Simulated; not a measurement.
# IrCs2F6, PBE: a self-consistent calculation at fixed positions

Program: an electronic-structure code (development build), plane waves with its own PAW datasets. The cell is a slab in vacuum. It was generated, and needn't be a real material.

## Input

Lengths are in Å, energies in eV and positions fractional. Keys for the starting density, mixing and convergence are left out.

```yaml
crystal:
  lattice:
    - [6.398574, 0.0, 0.0]
    - [-3.162006, 5.589683, 0.0]
    - [0.0, 0.0, 21.07989599]
  atoms:
    - { symbol: Ir, position: [0.001968, 0.992333, 0.5967722] }
    - { symbol: Cs, position: [0.684398, 0.352808, 0.5231007] }
    - { symbol: Cs, position: [0.327044, 0.665048, 0.42626383] }
    - { symbol: F, position: [0.156521, 0.304056, 0.54390571] }
    - { symbol: F, position: [0.69706, 0.851977, 0.54477948] }
    - { symbol: F, position: [0.138458, 0.837168, 0.54224963] }
    - { symbol: F, position: [0.297916, 0.128158, 0.40556076] }
    - { symbol: F, position: [0.854924, 0.70653, 0.4047534] }
    - { symbol: F, position: [0.85176, 0.153255, 0.4032278] }
kpoints:
  mp_grid: { grid: [3, 3, 1], shift: [0.5, 0.5, 0.0] }
magnetization:
  spin_polarized: false
scf:
  occupations: { method: fermi_dirac, width: 0.1376 }
  lower_state_search: "off"
hamiltonian:
  pseudopotentials: { kind: paw }
  xc: pbe
efield:
  axis: 3
  dipole_correction: true
basis:
  ecutwfc: 420
```

## Result

- Free energy: -28119.5416 eV per cell, -3124.3935 eV per atom (its zero depends on the PAW datasets)
- Energy extrapolated to zero smearing: -28119.1140 eV per cell
- Valence electrons: 77
- k-points at the start of the run: 5
- Spin: not polarised

Electrons near each atom are the smooth valence density's integral over a sphere (radii in Å: Ir 1.40, Cs 1.40, F 0.96). The spheres may overlap, only waves up to 11 Å⁻¹ are summed, and the values aren't ionic charges.

| Atom | Electrons |
|---|---|
| Ir 1 | 15.65 |
| Cs 2 | 6.67 |
| Cs 3 | 6.67 |
| F 4 | 6.60 |
| F 5 | 6.61 |
| F 6 | 6.63 |
| F 7 | 6.44 |
| F 8 | 6.44 |
| F 9 | 6.44 |

Long-wave Fourier components of the smooth valence density, as its integral over the cell times exp(-iG·r), in electrons:

| h k l | d, Å | Re | Im |
|---|---|---|---|
| 0 0 1 | 21.080 | -67.7 | 0.56 |
| 0 0 2 | 10.540 | 43.3 | -2.18 |
| 0 0 3 | 7.027 | -13.1 | 5.58 |
| 0 1 0 | 5.590 | 19.0 | 1.95 |
| 1 0 0 | 5.569 | 20.6 | -0.06 |
| 1 -1 0 | 5.537 | 18.5 | -1.32 |
| 0 1 1 | 5.403 | -16.3 | 4.63 |
| 0 1 -1 | 5.403 | -14.6 | -8.27 |
| 1 0 1 | 5.385 | -16.5 | 7.09 |
| 1 0 -1 | 5.385 | -17.5 | -6.74 |
| 1 -1 1 | 5.356 | -15.6 | 8.70 |
| 1 -1 -1 | 5.356 | -14.7 | -6.63 |
| 0 0 4 | 5.270 | -12.6 | -10.7 |
| 0 1 2 | 4.938 | 7.62 | -9.06 |

This state isn't known to be the ground state.
